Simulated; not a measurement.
# B6Si, r2SCAN: a self-consistent calculation at fixed positions

Program: an electronic-structure code (development build), plane waves with its own PAW datasets. The cell is a known structure type with other elements put in, at an estimated volume, with no exact symmetry. It was generated, and needn't be a real material.

## Input

Lengths are in Å, energies in eV and positions fractional. Keys for the starting density, mixing and convergence are left out.

```yaml
crystal:
  lattice:
    - [4.16802491, -0.04837314, -0.09419385]
    - [-0.04837314, 4.01189065, 0.03280217]
    - [-0.09419385, 0.03280217, 4.13968074]
  atoms:
    - { symbol: B, position: [0.213703, 0.509278, 0.582371] }
    - { symbol: B, position: [0.519225, 0.180923, 0.518144] }
    - { symbol: B, position: [0.814863, 0.500147, 0.559672] }
    - { symbol: B, position: [0.488767, 0.854377, 0.522984] }
    - { symbol: B, position: [0.504688, 0.535476, 0.230971] }
    - { symbol: B, position: [0.483661, 0.478598, 0.791436] }
    - { symbol: Si, position: [0.976555, 0.976932, 0.04299] }
kpoints:
  mp_grid: { grid: [4, 5, 4], shift: [0.5, 0.5, 0.5] }
magnetization:
  spin_polarized: false
scf:
  occupations: { method: fermi_dirac }
  lower_state_search: "off"
hamiltonian:
  pseudopotentials: { kind: paw }
  xc: r2scan
basis:
  ecutwfc: 500
```

## Result

- Free energy: -1571.0307 eV per cell, -224.4330 eV per atom (its zero depends on the PAW datasets)
- Energy extrapolated to zero smearing: -1571.0269 eV per cell
- Valence electrons: 22
- k-points at the start of the run: 40
- Spin: not polarised

Electrons near each atom are the smooth valence density's integral over a sphere (radii in Å: B 1.15, Si 1.40). The spheres may overlap, only waves up to 11 Å⁻¹ are summed, and the values aren't ionic charges.

| Atom | Electrons |
|---|---|
| B 1 | 3.73 |
| B 2 | 3.92 |
| B 3 | 3.36 |
| B 4 | 3.73 |
| B 5 | 3.14 |
| B 6 | 3.87 |
| Si 7 | 2.51 |

Long-wave Fourier components of the smooth valence density, as its integral over the cell times exp(-iG·r), in electrons:

| h k l | d, Å | Re | Im |
|---|---|---|---|
| 1 0 0 | 4.164 | -5.08 | 0.07 |
| 0 0 1 | 4.136 | -5.14 | 1.77 |
| 0 1 0 | 4.011 | -4.09 | 0.27 |
| 1 0 -1 | 3.003 | 1.94 | 0.26 |
| 1 -1 0 | 2.923 | 0.92 | 0.18 |
| 0 1 1 | 2.902 | 1.63 | -1.07 |
| 1 0 1 | 2.870 | 2.57 | -0.20 |
| 0 1 -1 | 2.857 | 0.73 | 1.48 |
| 1 1 0 | 2.856 | 1.30 | 0.54 |
| 1 -1 -1 | 2.437 | 2.62 | 0.61 |
| 1 1 -1 | 2.372 | 2.62 | 0.24 |
| 1 -1 1 | 2.340 | 2.34 | -0.27 |
| 1 1 1 | 2.328 | 1.26 | -0.41 |
| 2 0 0 | 2.082 | 1.66 | 0.27 |

This state isn't known to be the ground state.
